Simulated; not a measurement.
# Si2Cu2Sb2, PBE: a self-consistent calculation at fixed positions

Program: an electronic-structure code (development build), plane waves with its own PAW datasets. The cell is a known structure type with other elements put in, then strained and with its atoms displaced. It was generated, and needn't be a real material.

## Input

Lengths are in Å, energies in eV and positions fractional. Keys for the starting density, mixing and convergence are left out.

```yaml
crystal:
  lattice:
    - [2.051923, 3.637066, 0.027773]
    - [-2.089007, 3.658477, 0.038386]
    - [-0.018092, 0.06511, 7.059441]
  atoms:
    - { symbol: Si, position: [0.337517, 0.314817, 0.768798] }
    - { symbol: Si, position: [0.690466, 0.656451, 0.251883] }
    - { symbol: Cu, position: [0.387937, 0.311836, 0.248439] }
    - { symbol: Cu, position: [0.627697, 0.685045, 0.741011] }
    - { symbol: Sb, position: [0.007159, 0.977262, 0.016199] }
    - { symbol: Sb, position: [0.081183, 0.928466, 0.516533] }
kpoints:
  mp_grid: { grid: [5, 5, 3], shift: [0.5, 0.0, 0.0] }
magnetization:
  spin_polarized: false
scf:
  occupations: { method: fermi_dirac }
  lower_state_search: "off"
hamiltonian:
  pseudopotentials: { kind: paw }
  xc: pbe
basis:
  ecutwfc: 420
```

## Result

- Free energy: -27488.6542 eV per cell, -4581.4424 eV per atom (its zero depends on the PAW datasets)
- Energy extrapolated to zero smearing: -27488.6120 eV per cell
- Valence electrons: 76
- k-points at the start of the run: 38
- Spin: not polarised

Electrons near each atom are the smooth valence density's integral over a sphere (radii in Å: Si 1.40, Cu 1.40, Sb 1.40). The spheres may overlap, only waves up to 11 Å⁻¹ are summed, and the values aren't ionic charges.

| Atom | Electrons |
|---|---|
| Si 1 | 3.34 |
| Si 2 | 3.34 |
| Cu 3 | 18.73 |
| Cu 4 | 18.79 |
| Sb 5 | 13.06 |
| Sb 6 | 13.08 |

Long-wave Fourier components of the smooth valence density, as its integral over the cell times exp(-iG·r), in electrons:

| h k l | d, Å | Re | Im |
|---|---|---|---|
| 0 0 1 | 7.059 | -0.51 | -0.02 |
| 1 1 0 | 3.647 | 7.49 | 0.80 |
| 0 1 0 | 3.617 | 5.46 | 5.58 |
| 1 0 0 | 3.585 | -5.34 | -4.14 |
| 0 0 2 | 3.529 | -14.5 | -5.74 |
| 1 1 1 | 3.265 | 26.4 | 1.48 |
| 0 1 1 | 3.236 | -24.7 | -3.91 |
| 1 1 -1 | 3.216 | -26.0 | 3.61 |
| 1 0 1 | 3.203 | -16.2 | 3.98 |
| 0 1 -1 | 3.201 | 26.7 | -3.65 |
| 1 0 -1 | 3.191 | 19.3 | 2.52 |
| 1 1 2 | 2.560 | 23.7 | -2.69 |
| 0 1 2 | 2.543 | 27.1 | 2.20 |
| 1 0 2 | 2.521 | 33.8 | -6.55 |

This state isn't known to be the ground state.
